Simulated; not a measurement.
# Sr4Ge4N8, PBE: a self-consistent calculation at fixed positions

Program: an electronic-structure code (development build), plane waves with its own PAW datasets. The cell is a slab in vacuum. It was generated, and needn't be a real material.

## Input

Lengths are in Å, energies in eV and positions fractional. Keys for the starting density, mixing and convergence are left out.

```yaml
crystal:
  lattice:
    - [7.546608, 0.0, 0.0]
    - [0.016475, 5.775847, 0.0]
    - [0.0, 0.0, 20.93182527]
  atoms:
    - { symbol: Sr, position: [0.588949, 0.810191, 0.59391979] }
    - { symbol: Sr, position: [0.084206, 0.290573, 0.40982634] }
    - { symbol: Sr, position: [0.419323, 0.789005, 0.40608021] }
    - { symbol: Sr, position: [0.942818, 0.33187, 0.58052974] }
    - { symbol: Ge, position: [0.16022, 0.781965, 0.5303328] }
    - { symbol: Ge, position: [0.636632, 0.27239, 0.47593713] }
    - { symbol: Ge, position: [0.886003, 0.754931, 0.4674961] }
    - { symbol: Ge, position: [0.349175, 0.280097, 0.53924922] }
    - { symbol: "N", position: [0.617228, 0.291569, 0.54602269] }
    - { symbol: "N", position: [0.111711, 0.730035, 0.44076293] }
    - { symbol: "N", position: [0.428601, 0.316227, 0.44054367] }
    - { symbol: "N", position: [0.930666, 0.795087, 0.55101463] }
    - { symbol: "N", position: [0.230871, 0.07469, 0.5519292] }
    - { symbol: "N", position: [0.732743, 0.976394, 0.43277784] }
    - { symbol: "N", position: [0.795586, 0.476325, 0.44470485] }
    - { symbol: "N", position: [0.278941, 0.550685, 0.55693455] }
kpoints:
  mp_grid: { grid: [3, 3, 1], shift: [0.0, 0.5, 0.0] }
magnetization:
  spin_polarized: false
scf:
  occupations: { method: cold, width: 0.0458 }
  lower_state_search: "off"
hamiltonian:
  pseudopotentials: { kind: paw }
  xc: pbe
efield:
  axis: 3
  dipole_correction: true
basis:
  ecutwfc: 420
```

## Result

- Free energy: -34425.1943 eV per cell, -2151.5746 eV per atom (its zero depends on the PAW datasets)
- Energy extrapolated to zero smearing: -34425.1943 eV per cell
- Valence electrons: 136
- k-points at the start of the run: 5
- Spin: not polarised

Electrons near each atom are the smooth valence density's integral over a sphere (radii in Å: Sr 1.40, Ge 1.40, N 1.02). The spheres may overlap, only waves up to 11 Å⁻¹ are summed, and the values aren't ionic charges.

| Atom | Electrons |
|---|---|
| Sr 1 | 7.94 |
| Sr 2 | 8.04 |
| Sr 3 | 8.03 |
| Sr 4 | 8.05 |
| Ge 5 | 14.81 |
| Ge 6 | 15.58 |
| Ge 7 | 14.70 |
| Ge 8 | 15.19 |
| N 9 | 5.38 |
| N 10 | 5.00 |
| N 11 | 4.91 |
| N 12 | 5.08 |
| N 13 | 5.39 |
| N 14 | 4.78 |
| N 15 | 5.02 |
| N 16 | 5.25 |

Long-wave Fourier components of the smooth valence density, as the integral over the cell of the density times exp(-iG·r), in electrons:

| h k l | d, Å | Re | Im |
|---|---|---|---|
| 0 0 1 | 20.932 | -125 | -0.49 |
| 0 0 2 | 10.466 | 95.5 | 0.38 |
| 1 0 0 | 7.547 | 2.06 | -3.92 |
| 1 0 1 | 7.099 | 0.66 | 2.66 |
| 1 0 -1 | 7.099 | -5.26 | 4.36 |
| 0 0 3 | 6.977 | -57.3 | 0.79 |
| 1 0 2 | 6.121 | -4.82 | -0.93 |
| 1 0 -2 | 6.121 | 10.4 | -3.80 |
| 0 1 0 | 5.776 | -4.96 | 0.12 |
| 0 1 1 | 5.568 | 5.75 | 0.57 |
| 0 1 -1 | 5.568 | 3.85 | 0.12 |
| 0 0 4 | 5.233 | 20.6 | -2.89 |
| 1 0 3 | 5.123 | 11.5 | -0.91 |
| 1 0 -3 | 5.123 | -17.3 | 2.40 |

This state isn't known to be the ground state.
